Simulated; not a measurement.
# SrCoO3, r2SCAN with spin-orbit coupling: a self-consistent calculation at fixed positions

Program: an electronic-structure code (development build), plane waves with its own PAW datasets. The cell is a known structure type with other elements put in, at an estimated volume. It was generated, and needn't be a real material.

## Input

Lengths are in Å, energies in eV and positions fractional. Keys for the starting density, mixing and convergence are left out.

```yaml
crystal:
  lattice:
    - [3.809145, 0.0, 0.0]
    - [0.0, 3.809145, 0.0]
    - [0.0, 0.0, 3.809145]
  atoms:
    - { symbol: Sr, position: [0.0, 0.0, 0.0] }
    - { symbol: Co, position: [0.5, 0.5, 0.5], spin: 3, spin_axis: [1.0, 0.0, 0.0] }
    - { symbol: O, position: [0.0, 0.5, 0.5] }
    - { symbol: O, position: [0.5, 0.0, 0.5] }
    - { symbol: O, position: [0.5, 0.5, 0.0] }
kpoints:
  mp_grid: { grid: [5, 5, 5], shift: [0.0, 0.0, 0.0] }
magnetization:
  noncollinear: true
  spin_orbit: true
scf:
  occupations: { method: fermi_dirac }
hamiltonian:
  pseudopotentials: { kind: paw_fr }
  xc: r2scan
basis:
  ecutwfc: 500
```

## Result

- Free energy: -10388.5237 eV per cell, -2077.7047 eV per atom (its zero depends on the PAW datasets)
- Energy extrapolated to zero smearing: -10388.4742 eV per cell
- Valence electrons: 45
- k-points at the start of the run: 18
- Spin: spinor wavefunctions
- Total spin moment of the cell: about (2.7, 0.0, 0.0) μB

Electrons near each atom are the smooth valence density's integral over a sphere (radii in Å: Sr 1.40, Co 1.39, O 0.95). The spheres may overlap, only waves up to 11 Å⁻¹ are summed, and the values aren't ionic charges. The spin moments are the program's own, under a smooth weight round each atom that overlaps its neighbours', so an atom can show some of a neighbour's spin and they needn't add up to the total.

| Atom | Electrons | Spin moment (x, y, z), μB |
|---|---|---|
| Sr 1 | 8.10 | 0.01, 0.00, 0.00 |
| Co 2 | 17.70 | 2.14, 0.00, 0.00 |
| O 3 | 5.70 | 0.34, 0.00, 0.00 |
| O 4 | 5.70 | 0.34, 0.00, 0.00 |
| O 5 | 5.70 | 0.34, 0.00, 0.00 |

Long-wave Fourier components of the smooth valence density, as its integral over the cell times exp(-iG·r), in electrons:

| h k l | d, Å | Re | Im |
|---|---|---|---|
| 0 0 1 | 3.809 | -12.7 | 0.00 |
| 0 1 0 | 3.809 | -12.7 | 0.00 |
| 1 0 0 | 3.809 | -12.7 | 0.00 |
| 0 1 1 | 2.693 | 11.5 | 0.00 |
| 0 1 -1 | 2.693 | 11.5 | 0.00 |
| 1 0 1 | 2.693 | 11.5 | 0.00 |
| 1 0 -1 | 2.693 | 11.5 | 0.00 |
| 1 1 0 | 2.693 | 11.5 | 0.00 |
| 1 -1 0 | 2.693 | 11.5 | 0.00 |
| 1 1 1 | 2.199 | 2.91 | 0.00 |
| 1 1 -1 | 2.199 | 2.91 | 0.00 |
| 1 -1 1 | 2.199 | 2.91 | 0.00 |
| 1 -1 -1 | 2.199 | 2.91 | 0.00 |
| 0 0 2 | 1.905 | 19.5 | 0.00 |

This state isn't known to be the ground state.
